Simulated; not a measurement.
# Ti10Ga6, r2SCAN: a self-consistent calculation at fixed positions

Program: an electronic-structure code (development build), plane waves with its own PAW datasets. The cell is a slab in vacuum. It was generated, and needn't be a real material.

## Input

Lengths are in Å, energies in eV and positions fractional. Keys for the starting density, mixing and convergence are left out.

```yaml
crystal:
  lattice:
    - [7.813314, 0.0, 0.0]
    - [0.019051, 5.380955, 0.0]
    - [0.0, 0.0, 21.88649]
  atoms:
    - { symbol: Ti, position: [0.816658, 0.249254, 0.106388] }
    - { symbol: Ti, position: [0.049646, 0.76845, 0.107053] }
    - { symbol: Ti, position: [0.182303, 0.247472, 0.034442] }
    - { symbol: Ti, position: [0.562456, 0.746794, 0.264045] }
    - { symbol: Ti, position: [0.33373, 0.265957, 0.26011] }
    - { symbol: Ti, position: [0.704019, 0.731137, 0.04509] }
    - { symbol: Ga, position: [0.638753, 0.269896, 0.21552] }
    - { symbol: Ga, position: [0.25939, 0.765882, 0.220752] }
    - { symbol: Ga, position: [0.564829, 0.278303, 0.038913] }
    - { symbol: Ga, position: [0.745541, 0.741716, 0.1552] }
    - { symbol: Ga, position: [0.149738, 0.265588, 0.158312] }
    - { symbol: Ga, position: [0.320579, 0.756928, 0.041087] }
    - { symbol: Ti, position: [0.450641, 0.984711, 0.134356] }
    - { symbol: Ti, position: [0.932608, 0.51094, 0.241054] }
    - { symbol: Ti, position: [0.924915, 0.009499, 0.237012] }
    - { symbol: Ti, position: [0.436596, 0.519518, 0.136035] }
kpoints:
  mp_grid: { grid: [3, 4, 1], shift: [0.0, 0.5, 0.0] }
magnetization:
  spin_polarized: false
scf:
  occupations: { method: cold, width: 0.0702 }
  lower_state_search: "off"
hamiltonian:
  pseudopotentials: { kind: paw }
  xc: r2scan
basis:
  ecutwfc: 500
```

## Result

- Free energy: -47780.5787 eV per cell, -2986.2862 eV per atom (its zero depends on the PAW datasets)
- Energy extrapolated to zero smearing: -47780.5759 eV per cell
- Valence electrons: 198
- k-points at the start of the run: 6
- Spin: not polarised

Electrons near each atom are the smooth valence density's integral over a sphere (radii in Å: Ti 1.40, Ga 1.40). The spheres may overlap, only waves up to 11 Å⁻¹ are summed, and the values aren't ionic charges.

| Atom | Electrons |
|---|---|
| Ti 1 | 10.67 |
| Ti 2 | 10.66 |
| Ti 3 | 10.46 |
| Ti 4 | 10.61 |
| Ti 5 | 10.63 |
| Ti 6 | 10.66 |
| Ga 7 | 12.31 |
| Ga 8 | 12.22 |
| Ga 9 | 12.12 |
| Ga 10 | 12.47 |
| Ga 11 | 12.24 |
| Ga 12 | 12.13 |
| Ti 13 | 10.95 |
| Ti 14 | 10.74 |
| Ti 15 | 10.74 |
| Ti 16 | 11.03 |

Long-wave Fourier components of the smooth valence density, as its integral over the cell times exp(-iG·r), in electrons:

| h k l | d, Å | Re | Im |
|---|---|---|---|
| 0 0 1 | 21.887 | 102 | -139 |
| 0 0 2 | 10.943 | -33.9 | -101 |
| 1 0 0 | 7.813 | -18.3 | -2.84 |
| 1 0 1 | 7.358 | -11.2 | 5.25 |
| 1 0 -1 | 7.358 | -12.7 | -11.7 |
| 0 0 3 | 7.295 | -31.3 | -5.37 |
| 1 0 2 | 6.359 | -5.19 | 1.05 |
| 1 0 -2 | 6.359 | -6.73 | -10.1 |
| 0 0 4 | 5.472 | 23.9 | -7.49 |
| 0 1 0 | 5.381 | -4.52 | 2.54 |
| 1 0 3 | 5.332 | -9.30 | -0.90 |
| 1 0 -3 | 5.332 | -7.82 | -9.97 |
| 0 1 1 | 5.225 | 0.47 | 3.73 |
| 0 1 -1 | 5.225 | -4.73 | -1.97 |

This state isn't known to be the ground state.
